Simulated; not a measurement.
# Cd3Au3Ho3, r2SCAN: a self-consistent calculation at fixed positions

Program: an electronic-structure code (development build), plane waves with its own PAW datasets. The cell is a known structure type with other elements put in, at an estimated volume. It was generated, and needn't be a real material.

## Input

Lengths are in Å, energies in eV and positions fractional. Keys for the starting density, mixing and convergence are left out.

```yaml
crystal:
  lattice:
    - [3.80969, 6.598575, 0.0]
    - [-3.80969, 6.598575, 0.0]
    - [0.0, 0.0, 4.030654]
  atoms:
    - { symbol: Cd, position: [0.75076, 0.24924, 0.5] }
    - { symbol: Cd, position: [0.24924, 0.0, 0.5] }
    - { symbol: Cd, position: [0.0, 0.75076, 0.5] }
    - { symbol: Au, position: [0.0, 0.0, 0.0] }
    - { symbol: Ho, position: [0.40929, 0.59071, 0.0] }
    - { symbol: Ho, position: [0.59071, 0.0, 0.0] }
    - { symbol: Ho, position: [0.0, 0.40929, 0.0] }
    - { symbol: Au, position: [0.6667, 0.6666, 0.5] }
    - { symbol: Au, position: [0.3333, 0.3334, 0.5] }
kpoints:
  mp_grid: { grid: [3, 3, 5], shift: [0.0, 0.0, 0.5] }
magnetization:
  spin_polarized: false
scf:
  occupations: { method: fermi_dirac }
  lower_state_search: standard
hamiltonian:
  pseudopotentials: { kind: paw }
  xc: r2scan
basis:
  ecutwfc: 500
```

## Result

- Free energy: -98285.4547 eV per cell, -10920.6061 eV per atom (its zero depends on the PAW datasets)
- Energy extrapolated to zero smearing: -98284.8454 eV per cell
- Valence electrons: 180
- k-points at the start of the run: 23 (the crystal's symmetry wasn't imposed)
- Spin: not polarised

Electrons near each atom are the smooth valence density's integral over a sphere (radii in Å: Cd 1.40, Au 1.40, Ho 1.40). The spheres may overlap, only waves up to 11 Å⁻¹ are summed, and the values aren't ionic charges.

| Atom | Electrons |
|---|---|
| Cd 1 | 18.86 |
| Cd 2 | 18.86 |
| Cd 3 | 18.86 |
| Au 4 | 18.03 |
| Ho 5 | 18.86 |
| Ho 6 | 18.86 |
| Ho 7 | 18.86 |
| Au 8 | 17.97 |
| Au 9 | 17.97 |

Long-wave Fourier components of the smooth valence density, as its integral over the cell times exp(-iG·r), in electrons:

| h k l | d, Å | Re | Im |
|---|---|---|---|
| 0 1 0 | 6.599 | 5.55 | 0.00 |
| 1 0 0 | 6.599 | 5.57 | 0.00 |
| 1 1 0 | 6.599 | 5.57 | 0.00 |
| 0 0 1 | 4.031 | -14.0 | 0.00 |
| 1 -1 0 | 3.810 | 6.94 | 0.16 |
| 1 2 0 | 3.810 | 6.94 | 0.16 |
| 2 1 0 | 3.810 | 6.94 | -0.16 |
| 0 1 1 | 3.440 | 1.38 | 0.00 |
| 0 1 -1 | 3.440 | 1.38 | 0.00 |
| 1 0 1 | 3.440 | 1.37 | 0.00 |
| 1 0 -1 | 3.440 | 1.37 | 0.00 |
| 1 1 1 | 3.440 | 1.37 | 0.00 |
| 1 1 -1 | 3.440 | 1.37 | 0.00 |
| 0 2 0 | 3.299 | 12.1 | 0.00 |

This state isn't known to be the ground state.
